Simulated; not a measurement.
# K2LiAlF6, BLYP: a self-consistent calculation at fixed positions

Program: an electronic-structure code (development build), plane waves with its own PAW datasets. The cell is strained, with displaced atoms. It was generated, and needn't be a real material.

## Input

Lengths are in Å, energies in eV and positions fractional. Keys for the starting density, mixing and convergence are left out.

```yaml
crystal:
  lattice:
    - [0.080927, 4.214392, 4.145068]
    - [3.939578, -0.031339, 4.257334]
    - [3.708099, 4.095179, 0.200139]
  atoms:
    - { symbol: K, position: [0.290866, 0.241659, 0.207259] }
    - { symbol: K, position: [0.756124, 0.751234, 0.745836] }
    - { symbol: Li, position: [0.523941, 0.484286, 0.508068] }
    - { symbol: Al, position: [0.010303, 0.986211, 0.990205] }
    - { symbol: F, position: [0.762798, 0.21877, 0.248824] }
    - { symbol: F, position: [0.22747, 0.75962, 0.234679] }
    - { symbol: F, position: [0.225511, 0.794683, 0.744669] }
    - { symbol: F, position: [0.777644, 0.227489, 0.768431] }
    - { symbol: F, position: [0.234544, 0.206148, 0.788514] }
    - { symbol: F, position: [0.75441, 0.766066, 0.247228] }
kpoints:
  mp_grid: { grid: [4, 4, 4], shift: [0.0, 0.5, 0.0] }
magnetization:
  spin_polarized: false
scf:
  occupations: { method: fermi_dirac, width: 0.0449 }
  lower_state_search: "off"
hamiltonian:
  pseudopotentials: { kind: paw }
  xc: blyp
basis:
  ecutwfc: 420
```

## Result

- Free energy: -8713.2625 eV per cell, -871.3263 eV per atom (its zero depends on the PAW datasets)
- Energy extrapolated to zero smearing: -8713.2625 eV per cell
- Valence electrons: 66
- k-points at the start of the run: 32
- Spin: not polarised

Electrons near each atom are the smooth valence density's integral over a sphere (radii in Å: K 1.40, Li 1.40, Al 1.40, F 0.96). The spheres may overlap, only waves up to 11 Å⁻¹ are summed, and the values aren't ionic charges.

| Atom | Electrons |
|---|---|
| K 1 | 7.87 |
| K 2 | 7.85 |
| Li 3 | 2.89 |
| Al 4 | 4.40 |
| F 5 | 6.76 |
| F 6 | 6.74 |
| F 7 | 6.82 |
| F 8 | 6.75 |
| F 9 | 6.76 |
| F 10 | 6.74 |

Long-wave Fourier components of the smooth valence density, as its integral over the cell times exp(-iG·r), in electrons:

| h k l | d, Å | Re | Im |
|---|---|---|---|
| 0 1 0 | 4.780 | 6.27 | 0.01 |
| 1 1 1 | 4.721 | 3.54 | 0.33 |
| 1 0 0 | 4.586 | 1.91 | 0.53 |
| 0 0 1 | 4.410 | 3.35 | 0.16 |
| 1 0 1 | 4.167 | 3.09 | -0.37 |
| 1 1 0 | 4.090 | 3.41 | 0.23 |
| 0 1 1 | 3.773 | 3.55 | -1.44 |
| 2 1 1 | 2.954 | 1.71 | -1.62 |
| 1 2 1 | 2.891 | 2.15 | 0.36 |
| 0 1 -1 | 2.885 | 1.53 | -4.19 |
| 1 -1 0 | 2.853 | 1.64 | -2.91 |
| 1 1 2 | 2.744 | 0.84 | -0.16 |
| 1 0 -1 | 2.669 | 0.33 | -4.52 |
| 1 -1 1 | 2.517 | 0.90 | 0.66 |

This state isn't known to be the ground state.
